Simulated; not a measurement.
# Hf2Si2Se2, a composed functional: a self-consistent calculation at fixed positions

Program: an electronic-structure code (development build), plane waves with its own PAW datasets. The cell is a known structure type with other elements put in, then strained and with its atoms displaced. It was generated, and needn't be a real material.

## Input

Lengths are in Å, energies in eV and positions fractional. Keys for the starting density, mixing and convergence are left out.

```yaml
crystal:
  lattice:
    - [3.606673, 0.012542, 0.07721]
    - [0.012542, 3.535878, -0.030369]
    - [0.204702, -0.080516, 9.384275]
  atoms:
    - { symbol: Hf, position: [0.014892, 0.446996, 0.190216] }
    - { symbol: Hf, position: [0.475983, 0.972166, 0.768678] }
    - { symbol: Si, position: [0.944682, 0.952891, 0.971061] }
    - { symbol: Si, position: [0.502966, 0.45485, 0.001547] }
    - { symbol: Se, position: [0.065988, 0.515274, 0.622862] }
    - { symbol: Se, position: [0.558804, 0.052967, 0.316731] }
kpoints:
  mp_grid: { grid: [5, 5, 2], shift: [0.5, 0.0, 0.0] }
magnetization:
  spin_polarized: false
scf:
  occupations: { method: methfessel_paxton, width: 0.0825 }
  lower_state_search: "off"
hamiltonian:
  pseudopotentials: { kind: paw }
  xc:
    exchange: { pbe: { weight: 1.0, kappa: 0.512, mu: 0.2265 } }
    correlation: pbesol
basis:
  ecutwfc: 420
```

## Result

- Free energy: -43683.8394 eV per cell, -7280.6399 eV per atom (its zero depends on the PAW datasets)
- Energy extrapolated to zero smearing: -43683.8391 eV per cell
- Valence electrons: 92
- k-points at the start of the run: 26
- Spin: not polarised

Electrons near each atom are the smooth valence density's integral over a sphere (radii in Å: Hf 1.40, Si 1.40, Se 1.40). The spheres may overlap, only waves up to 11 Å⁻¹ are summed, and the values aren't ionic charges.

| Atom | Electrons |
|---|---|
| Hf 1 | 24.27 |
| Hf 2 | 24.03 |
| Si 3 | 3.82 |
| Si 4 | 3.88 |
| Se 5 | 15.07 |
| Se 6 | 15.19 |

Long-wave Fourier components of the smooth valence density, as its integral over the cell times exp(-iG·r), in electrons:

| h k l | d, Å | Re | Im |
|---|---|---|---|
| 0 0 1 | 9.377 | 1.80 | -1.14 |
| 0 0 2 | 4.688 | -40.6 | -12.3 |
| 1 0 0 | 3.604 | -0.13 | -4.59 |
| 0 1 0 | 3.535 | 0.10 | -5.73 |
| 1 0 1 | 3.414 | 9.68 | -16.7 |
| 0 1 -1 | 3.327 | 12.7 | -17.6 |
| 1 0 -1 | 3.316 | -6.92 | 18.9 |
| 0 1 1 | 3.289 | -13.7 | 15.3 |
| 0 0 3 | 3.126 | -2.00 | 3.09 |
| 1 0 2 | 2.919 | 2.93 | -31.2 |
| 0 1 -2 | 2.847 | -10.5 | -29.6 |
| 0 1 2 | 2.800 | -12.3 | 36.1 |
| 1 0 -2 | 2.799 | 18.2 | 32.9 |
| 1 1 0 | 2.534 | -44.0 | 2.89 |

This state isn't known to be the ground state.
